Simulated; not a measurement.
# PdMn3N, BLYP +U: a self-consistent calculation at fixed positions

Program: an electronic-structure code (development build), plane waves with its own PAW datasets. The cell matches entry 1009045 of the Crystallography Open Database, at 0.973 times its volume per atom.

## Input

Lengths are in Å, energies in eV and positions fractional. Keys for the starting density, mixing and convergence are left out.

```yaml
crystal:
  lattice:
    - [3.942447, 0.0, 0.0]
    - [0.0, 3.942447, 0.0]
    - [0.0, 0.0, 3.942447]
  atoms:
    - { symbol: Pd, position: [0.0, 0.0, 0.0], spin: 1, spin_axis: [1.0, 0.0, 0.0] }
    - { symbol: Mn, position: [0.0, 0.5, 0.5], spin: 4.5, spin_axis: [-0.5, 0.86602, 0.0] }
    - { symbol: Mn, position: [0.5, 0.0, 0.5], spin: 4.5, spin_axis: [-0.49999, -0.86603, 0.0] }
    - { symbol: Mn, position: [0.5, 0.5, 0.0], spin: 4.5, spin_axis: [1.0, 1.0e-05, 0.0] }
    - { symbol: "N", position: [0.5, 0.5, 0.5] }
kpoints:
  mp_grid: { grid: [5, 5, 5], shift: [0.5, 0.5, 0.5] }
magnetization:
  noncollinear: true
  spin_orbit: false
scf:
  occupations: { method: fermi_dirac }
hamiltonian:
  pseudopotentials: { kind: paw }
  xc: blyp
  hubbard:
    projectors: all-electron-ortho-atomic
    sites:
      - { species: Mn, l: d, u: 1.82, j: 0.53 }
      - { species: Pd, l: d, u: 2.67, j: 0.45 }
basis:
  ecutwfc: 420
```

## Result

- Free energy: -19090.0139 eV per cell, -3818.0028 eV per atom (its zero depends on the PAW datasets)
- Energy extrapolated to zero smearing: -19089.9790 eV per cell
- Valence electrons: 68
- k-points at the start of the run: 39
- Spin: spinor wavefunctions
- Total spin moment of the cell: about (0.0, 0.0, 0.0) μB

Electrons near each atom are the smooth valence density's integral over a sphere (radii in Å: Pd 1.40, Mn 1.40, N 1.02). The spheres may overlap, only waves up to 11 Å⁻¹ are summed, and the values aren't ionic charges. The spin moments are the program's own, under a smooth weight round each atom that overlaps its neighbours', so an atom can show some of a neighbour's spin and they needn't add up to the total.

| Atom | Electrons | Spin moment (x, y, z), μB |
|---|---|---|
| Pd 1 | 17.49 | 0.00, 0.00, 0.00 |
| Mn 2 | 14.78 | -1.61, 2.81, 0.00 |
| Mn 3 | 14.78 | -1.61, -2.81, 0.00 |
| Mn 4 | 14.78 | 3.24, 0.00, 0.00 |
| N 5 | 5.21 | 0.00, 0.00, 0.00 |

Eigenvalues of the Hubbard occupation matrices (spin and orbital together):

- Pd 1 4d: 0.93 0.94 0.94 0.94 0.96 0.96 0.97 0.97 0.97 0.97
- Mn 2 3d: 0.10 0.14 0.14 0.25 0.38 0.80 0.95 0.95 0.95 0.98
- Mn 3 3d: 0.10 0.14 0.14 0.25 0.38 0.80 0.95 0.95 0.95 0.98
- Mn 4 3d: 0.10 0.14 0.14 0.25 0.38 0.80 0.95 0.95 0.95 0.98

Long-wave Fourier components of the smooth valence density, as its integral over the cell times exp(-iG·r), in electrons:

| h k l | d, Å | Re | Im |
|---|---|---|---|
| 0 0 1 | 3.942 | -1.94 | 0.00 |
| 0 1 0 | 3.942 | -1.94 | 0.00 |
| 1 0 0 | 3.942 | -1.94 | 0.00 |
| 0 1 1 | 2.788 | 4.30 | 0.00 |
| 0 1 -1 | 2.788 | 4.30 | 0.00 |
| 1 0 1 | 2.788 | 4.30 | 0.00 |
| 1 0 -1 | 2.788 | 4.30 | 0.00 |
| 1 1 0 | 2.788 | 4.30 | 0.00 |
| 1 -1 0 | 2.788 | 4.30 | 0.00 |
| 1 1 1 | 2.276 | 31.7 | 0.00 |
| 1 1 -1 | 2.276 | 31.7 | 0.00 |
| 1 -1 1 | 2.276 | 31.7 | 0.00 |
| 1 -1 -1 | 2.276 | 31.7 | 0.00 |
| 0 0 2 | 1.971 | 31.6 | 0.00 |

This state isn't known to be the ground state.
